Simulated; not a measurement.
# GaMn3N, r2SCAN: a self-consistent calculation at fixed positions

Program: an electronic-structure code (development build), plane waves with its own PAW datasets. The cell matches entry 1009074 of the Crystallography Open Database, at 1.040 times its volume per atom.

## Input

Lengths are in Å, energies in eV and positions fractional. Keys for the starting density, mixing and convergence are left out.

```yaml
crystal:
  lattice:
    - [3.949731, 0.0, 0.0]
    - [0.0, 3.949731, 0.0]
    - [0.0, 0.0, 3.949731]
  atoms:
    - { symbol: Ga, position: [0.0, 0.0, 0.0] }
    - { symbol: Mn, position: [0.0, 0.5, 0.5] }
    - { symbol: Mn, position: [0.5, 0.0, 0.5] }
    - { symbol: Mn, position: [0.5, 0.5, 0.0] }
    - { symbol: "N", position: [0.5, 0.5, 0.5] }
kpoints:
  mp_grid: { grid: [5, 5, 5], shift: [0.0, 0.0, 0.0] }
magnetization:
  spin_polarized: false
scf:
  occupations: { method: fermi_dirac, width: 0.0659 }
  lower_state_search: "off"
hamiltonian:
  pseudopotentials: { kind: paw }
  xc: r2scan
basis:
  ecutwfc: 500
```

## Result

- Free energy: -15885.7664 eV per cell, -3177.1533 eV per atom (its zero depends on the PAW datasets)
- Energy extrapolated to zero smearing: -15885.6970 eV per cell
- Valence electrons: 63
- k-points at the start of the run: 10
- Spin: not polarised

Electrons near each atom are the smooth valence density's integral over a sphere (radii in Å: Ga 1.40, Mn 1.40, N 1.02). The spheres may overlap, only waves up to 11 Å⁻¹ are summed, and the values aren't ionic charges.

| Atom | Electrons |
|---|---|
| Ga 1 | 12.02 |
| Mn 2 | 14.82 |
| Mn 3 | 14.82 |
| Mn 4 | 14.82 |
| N 5 | 5.12 |

Long-wave Fourier components of the smooth valence density, as its integral over the cell times exp(-iG·r), in electrons:

| h k l | d, Å | Re | Im |
|---|---|---|---|
| 0 0 1 | 3.950 | -5.52 | 0.00 |
| 0 1 0 | 3.950 | -5.52 | 0.00 |
| 1 0 0 | 3.950 | -5.52 | 0.00 |
| 0 1 1 | 2.793 | 1.87 | 0.00 |
| 0 1 -1 | 2.793 | 1.87 | 0.00 |
| 1 0 1 | 2.793 | 1.87 | 0.00 |
| 1 0 -1 | 2.793 | 1.87 | 0.00 |
| 1 1 0 | 2.793 | 1.87 | 0.00 |
| 1 -1 0 | 2.793 | 1.87 | 0.00 |
| 1 1 1 | 2.280 | 30.5 | 0.00 |
| 1 1 -1 | 2.280 | 30.5 | 0.00 |
| 1 -1 1 | 2.280 | 30.5 | 0.00 |
| 1 -1 -1 | 2.280 | 30.5 | 0.00 |
| 0 0 2 | 1.975 | 31.0 | 0.00 |

This state isn't known to be the ground state.
